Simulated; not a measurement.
# Si8P16, r2SCAN: a self-consistent calculation at fixed positions

Program: an electronic-structure code (development build), plane waves with its own PAW datasets. The cell is strained, with displaced atoms. It was generated, and needn't be a real material.

## Input

Lengths are in Å, energies in eV and positions fractional. Keys for the starting density, mixing and convergence are left out.

```yaml
crystal:
  lattice:
    - [5.9526, -0.158377, -5.560361]
    - [-0.160871, 5.671437, -0.002493]
    - [5.729589, -0.163364, 5.33735]
  atoms:
    - { symbol: Si, position: [0.004837, 0.008486, 0.016702] }
    - { symbol: Si, position: [0.522091, 0.986941, 0.505686] }
    - { symbol: Si, position: [0.005646, 0.998997, 0.49631] }
    - { symbol: Si, position: [0.530123, 0.999461, 0.971135] }
    - { symbol: Si, position: [0.247546, 0.512502, 0.233644] }
    - { symbol: Si, position: [0.760948, 0.53359, 0.753711] }
    - { symbol: Si, position: [0.247568, 0.498554, 0.742431] }
    - { symbol: Si, position: [0.76936, 0.483688, 0.250727] }
    - { symbol: P, position: [0.006322, 0.360567, 0.374417] }
    - { symbol: P, position: [0.499714, 0.411991, 0.861709] }
    - { symbol: P, position: [0.119297, 0.620251, 0.004886] }
    - { symbol: P, position: [0.623302, 0.609464, 0.501966] }
    - { symbol: P, position: [0.157661, 0.101406, 0.751066] }
    - { symbol: P, position: [0.647243, 0.10862, 0.25758] }
    - { symbol: P, position: [0.251331, 0.897566, 0.380502] }
    - { symbol: P, position: [0.74285, 0.85834, 0.866631] }
    - { symbol: P, position: [0.012922, 0.617883, 0.614724] }
    - { symbol: P, position: [0.518772, 0.583211, 0.123674] }
    - { symbol: P, position: [0.381252, 0.411992, 0.492072] }
    - { symbol: P, position: [0.855845, 0.400618, 0.002077] }
    - { symbol: P, position: [0.385861, 0.890079, 0.734457] }
    - { symbol: P, position: [0.87486, 0.902571, 0.297342] }
    - { symbol: P, position: [0.227093, 0.143655, 0.15529] }
    - { symbol: P, position: [0.755518, 0.136151, 0.64101] }
kpoints:
  mp_grid: { grid: [3, 3, 3], shift: [0.0, 0.5, 0.0] }
magnetization:
  spin_polarized: false
scf:
  occupations: { method: fermi_dirac }
  lower_state_search: "off"
hamiltonian:
  pseudopotentials: { kind: paw }
  xc: r2scan
basis:
  ecutwfc: 500
```

## Result

- Free energy: -17254.8013 eV per cell, -718.9501 eV per atom (its zero depends on the PAW datasets)
- Energy extrapolated to zero smearing: -17254.7462 eV per cell
- Valence electrons: 112
- k-points at the start of the run: 14
- Spin: not polarised

Electrons near each atom are the smooth valence density's integral over a sphere (radii in Å: Si 1.40, P 1.39). The spheres may overlap, only waves up to 11 Å⁻¹ are summed, and the values aren't ionic charges.

| Atom | Electrons |
|---|---|
| Si 1 | 3.54 |
| Si 2 | 3.94 |
| Si 3 | 4.28 |
| Si 4 | 3.67 |
| Si 5 | 4.01 |
| Si 6 | 4.26 |
| Si 7 | 3.90 |
| Si 8 | 4.04 |
| P 9 | 4.89 |
| P 10 | 4.78 |
| P 11 | 4.75 |
| P 12 | 4.90 |
| P 13 | 4.77 |
| P 14 | 4.82 |
| P 15 | 4.79 |
| P 16 | 5.16 |
| P 17 | 4.83 |
| P 18 | 4.73 |
| P 19 | 4.81 |
| P 20 | 4.88 |
| P 21 | 5.00 |
| P 22 | 5.04 |
| P 23 | 4.85 |
| P 24 | 4.73 |

Long-wave Fourier components of the smooth valence density, as its integral over the cell times exp(-iG·r), in electrons:

| h k l | d, Å | Re | Im |
|---|---|---|---|
| 1 0 0 | 8.122 | 0.49 | 1.44 |
| 0 0 1 | 7.807 | -2.69 | 0.20 |
| 1 0 1 | 5.831 | -0.41 | -1.97 |
| 0 1 0 | 5.665 | -1.39 | 0.28 |
| 1 0 -1 | 5.446 | -0.13 | 4.01 |
| 1 -1 0 | 4.729 | 1.81 | 0.86 |
| 0 1 -1 | 4.673 | 0.15 | -0.37 |
| 1 1 0 | 4.568 | 0.85 | -0.95 |
| 0 1 1 | 4.502 | -4.74 | -0.44 |
| 1 -1 1 | 4.181 | 1.38 | -1.70 |
| 2 0 0 | 4.061 | -1.89 | -2.78 |
| 1 1 1 | 3.954 | -0.66 | -2.01 |
| 1 1 -1 | 3.931 | -0.82 | 1.45 |
| 1 -1 -1 | 3.921 | -1.04 | 0.25 |

This state isn't known to be the ground state.
